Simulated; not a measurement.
# AgCsLi2, a composed functional: a self-consistent calculation at fixed positions

Program: an electronic-structure code (development build), plane waves with its own PAW datasets. The cell is a known structure type with other elements put in, then strained and with its atoms displaced. It was generated, and needn't be a real material.

## Input

Lengths are in Å, energies in eV and positions fractional. Keys for the starting density, mixing and convergence are left out.

```yaml
crystal:
  lattice:
    - [0.003452, 3.727791, 3.555573]
    - [3.617676, 0.042022, 3.517003]
    - [3.624031, 3.695577, 0.035666]
  atoms:
    - { symbol: Ag, position: [0.740853, 0.75157, 0.753945] }
    - { symbol: Cs, position: [0.010506, 0.991576, 0.998316] }
    - { symbol: Li, position: [0.502043, 0.503683, 0.489218] }
    - { symbol: Li, position: [0.254184, 0.24061, 0.25996] }
kpoints:
  mp_grid: { grid: [4, 4, 4], shift: [0.5, 0.0, 0.0] }
magnetization:
  spin_polarized: false
scf:
  occupations: { method: fermi_dirac }
  lower_state_search: "off"
hamiltonian:
  pseudopotentials: { kind: paw }
  xc: { exchange: { b88: 0.22, rpw86: 0.78 }, correlation: pbesol }
basis:
  ecutwfc: 420
```

## Result

- Free energy: -13779.0349 eV per cell, -3444.7587 eV per atom (its zero depends on the PAW datasets)
- Energy extrapolated to zero smearing: -13778.9943 eV per cell
- Valence electrons: 34
- k-points at the start of the run: 32
- Spin: not polarised

Electrons near each atom are the smooth valence density's integral over a sphere (radii in Å: Ag 1.40, Cs 1.40, Li 1.40). The spheres may overlap, only waves up to 11 Å⁻¹ are summed, and the values aren't ionic charges.

| Atom | Electrons |
|---|---|
| Ag 1 | 18.09 |
| Cs 2 | 6.78 |
| Li 3 | 2.53 |
| Li 4 | 2.45 |

Long-wave Fourier components of the smooth valence density, as its integral over the cell times exp(-iG·r), in electrons:

| h k l | d, Å | Re | Im |
|---|---|---|---|
| 1 1 1 | 4.196 | 3.14 | -13.3 |
| 1 0 0 | 4.191 | 1.78 | 12.9 |
| 0 0 1 | 4.141 | 2.92 | 13.0 |
| 0 1 0 | 4.132 | 2.94 | 13.4 |
| 1 0 1 | 3.690 | -10.2 | -0.40 |
| 0 1 1 | 3.619 | -10.1 | 0.84 |
| 1 1 0 | 3.518 | -9.99 | -0.86 |
| 1 1 2 | 2.587 | 16.5 | 0.01 |
| 1 -1 0 | 2.580 | 16.5 | 0.37 |
| 2 1 1 | 2.573 | 16.4 | 0.69 |
| 1 0 -1 | 2.524 | 16.1 | 0.67 |
| 1 2 1 | 2.522 | 16.1 | 0.30 |
| 0 1 -1 | 2.520 | 16.1 | 0.29 |
| 2 1 2 | 2.226 | -1.07 | 7.75 |

This state isn't known to be the ground state.
